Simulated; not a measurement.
# Hg2Bi4Se8, PBE: a self-consistent calculation at fixed positions

Program: an electronic-structure code (development build), plane waves with its own PAW datasets. The cell is a known structure type with other elements put in, at an estimated volume. It was generated, and needn't be a real material.

## Input

Lengths are in Å, energies in eV and positions fractional. Keys for the starting density, mixing and convergence are left out.

```yaml
crystal:
  lattice:
    - [0.0, 4.256489, 0.0]
    - [7.427888, -2.128245, 0.0]
    - [-0.481172, 2.128245, -12.917658]
  atoms:
    - { symbol: Hg, position: [0.0, 0.0, 0.0] }
    - { symbol: Hg, position: [0.0, 0.5, 0.5] }
    - { symbol: Bi, position: [0.226, 0.0841, 0.6321] }
    - { symbol: Bi, position: [0.774, 0.9159, 0.3679] }
    - { symbol: Bi, position: [0.3499, 0.5619, 0.8621] }
    - { symbol: Bi, position: [0.6501, 0.4381, 0.1379] }
    - { symbol: Se, position: [0.6859, 0.307, 0.9352] }
    - { symbol: Se, position: [0.3141, 0.693, 0.0648] }
    - { symbol: Se, position: [0.9991, 0.8281, 0.8299] }
    - { symbol: Se, position: [0.0009, 0.1719, 0.1701] }
    - { symbol: Se, position: [0.6244, 0.8208, 0.572] }
    - { symbol: Se, position: [0.3756, 0.1792, 0.428] }
    - { symbol: Se, position: [0.8432, 0.3621, 0.6757] }
    - { symbol: Se, position: [0.1568, 0.6379, 0.3243] }
kpoints:
  mp_grid: { grid: [5, 3, 2], shift: [0.0, 0.5, 0.5] }
magnetization:
  spin_polarized: false
scf:
  occupations: { method: gaussian, width: 0.0292 }
  lower_state_search: "off"
hamiltonian:
  pseudopotentials: { kind: paw }
  xc: pbe
basis:
  ecutwfc: 420
```

## Result

- Free energy: -120970.3019 eV per cell, -8640.7358 eV per atom (its zero depends on the PAW datasets)
- Energy extrapolated to zero smearing: -120970.3019 eV per cell
- Valence electrons: 228
- k-points at the start of the run: 15
- Spin: not polarised

Electrons near each atom are the smooth valence density's integral over a sphere (radii in Å: Hg 1.40, Bi 1.40, Se 1.40). The spheres may overlap, only waves up to 11 Å⁻¹ are summed, and the values aren't ionic charges.

| Atom | Electrons |
|---|---|
| Hg 1 | 18.58 |
| Hg 2 | 18.56 |
| Bi 3 | 12.63 |
| Bi 4 | 12.63 |
| Bi 5 | 12.62 |
| Bi 6 | 12.62 |
| Se 7 | 14.94 |
| Se 8 | 14.94 |
| Se 9 | 14.99 |
| Se 10 | 14.99 |
| Se 11 | 14.93 |
| Se 12 | 14.93 |
| Se 13 | 14.95 |
| Se 14 | 14.95 |

Long-wave Fourier components of the smooth valence density, as its integral over the cell times exp(-iG·r), in electrons:

| h k l | d, Å | Re | Im |
|---|---|---|---|
| 0 0 1 | 12.918 | 0.79 | 0.00 |
| 0 1 0 | 7.423 | -4.51 | 0.00 |
| 0 1 -1 | 6.542 | 1.43 | 0.00 |
| 0 0 2 | 6.459 | 34.4 | 0.00 |
| 0 1 1 | 6.335 | -1.13 | 0.00 |
| 0 1 -2 | 4.965 | 25.0 | 0.00 |
| 0 1 2 | 4.785 | -12.7 | 0.00 |
| 0 0 3 | 4.306 | 1.84 | 0.00 |
| 1 0 0 | 4.048 | 33.0 | 0.00 |
| 1 -1 1 | 4.048 | 33.0 | 0.00 |
| 1 0 1 | 4.035 | -5.77 | 0.00 |
| 1 -1 0 | 4.035 | -5.77 | 0.00 |
| 0 1 -3 | 3.786 | 24.7 | 0.00 |
| 0 2 0 | 3.711 | 0.31 | 0.00 |

This state isn't known to be the ground state.
